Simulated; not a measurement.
# Br4O, r2SCAN: a self-consistent calculation at fixed positions

Program: an electronic-structure code (development build), plane waves with its own PAW datasets. The cell is a crystal's, with a point defect. It was generated, and needn't be a real material.

## Input

Lengths are in Å, energies in eV and positions fractional. Keys for the starting density, mixing and convergence are left out.

```yaml
crystal:
  lattice:
    - [3.834036, -0.042524, -0.034873]
    - [-0.037924, 3.392067, -0.009824]
    - [-0.074492, -0.023531, 8.282525]
  atoms:
    - { symbol: Br, position: [0.047208, 0.404823, 0.119213] }
    - { symbol: Br, position: [0.532746, 0.021224, 0.884605] }
    - { symbol: O, position: [0.957294, 0.994839, 0.965755] }
    - { symbol: Br, position: [0.961386, 0.043021, 0.339826] }
    - { symbol: Br, position: [0.423482, 0.483465, 0.688979] }
kpoints:
  mp_grid: { grid: [5, 5, 2], shift: [0.5, 0.0, 0.5] }
magnetization:
  spin_polarized: false
scf:
  occupations: { method: fermi_dirac }
  lower_state_search: "off"
hamiltonian:
  pseudopotentials: { kind: paw }
  xc: r2scan
basis:
  ecutwfc: 500
```

## Result

- Free energy: -11730.5000 eV per cell, -2346.1000 eV per atom (its zero depends on the PAW datasets)
- Energy extrapolated to zero smearing: -11730.4630 eV per cell
- Valence electrons: 34
- k-points at the start of the run: 25
- Spin: not polarised

Electrons near each atom are the smooth valence density's integral over a sphere (radii in Å: Br 1.40, O 0.95). The spheres may overlap, only waves up to 11 Å⁻¹ are summed, and the values aren't ionic charges.

| Atom | Electrons |
|---|---|
| Br 1 | 6.44 |
| Br 2 | 6.80 |
| O 3 | 5.76 |
| Br 4 | 6.16 |
| Br 5 | 6.26 |

Long-wave Fourier components of the smooth valence density, as its integral over the cell times exp(-iG·r), in electrons:

| h k l | d, Å | Re | Im |
|---|---|---|---|
| 0 0 1 | 8.281 | 9.01 | 1.63 |
| 0 0 2 | 4.141 | 0.43 | 2.93 |
| 1 0 0 | 3.833 | 4.83 | 0.02 |
| 1 0 -1 | 3.503 | 2.81 | 10.6 |
| 1 0 1 | 3.454 | 4.45 | -8.01 |
| 0 1 0 | 3.391 | 4.93 | -3.46 |
| 0 1 -1 | 3.145 | 5.55 | 0.03 |
| 0 1 1 | 3.132 | 2.99 | -1.50 |
| 1 0 -2 | 2.839 | 7.03 | 0.84 |
| 1 0 2 | 2.788 | 1.09 | 2.19 |
| 0 0 3 | 2.760 | 5.16 | 1.29 |
| 0 1 -2 | 2.631 | 4.97 | -8.56 |
| 0 1 2 | 2.616 | 3.76 | 9.01 |
| 1 -1 0 | 2.568 | 4.22 | 4.16 |

This state isn't known to be the ground state.
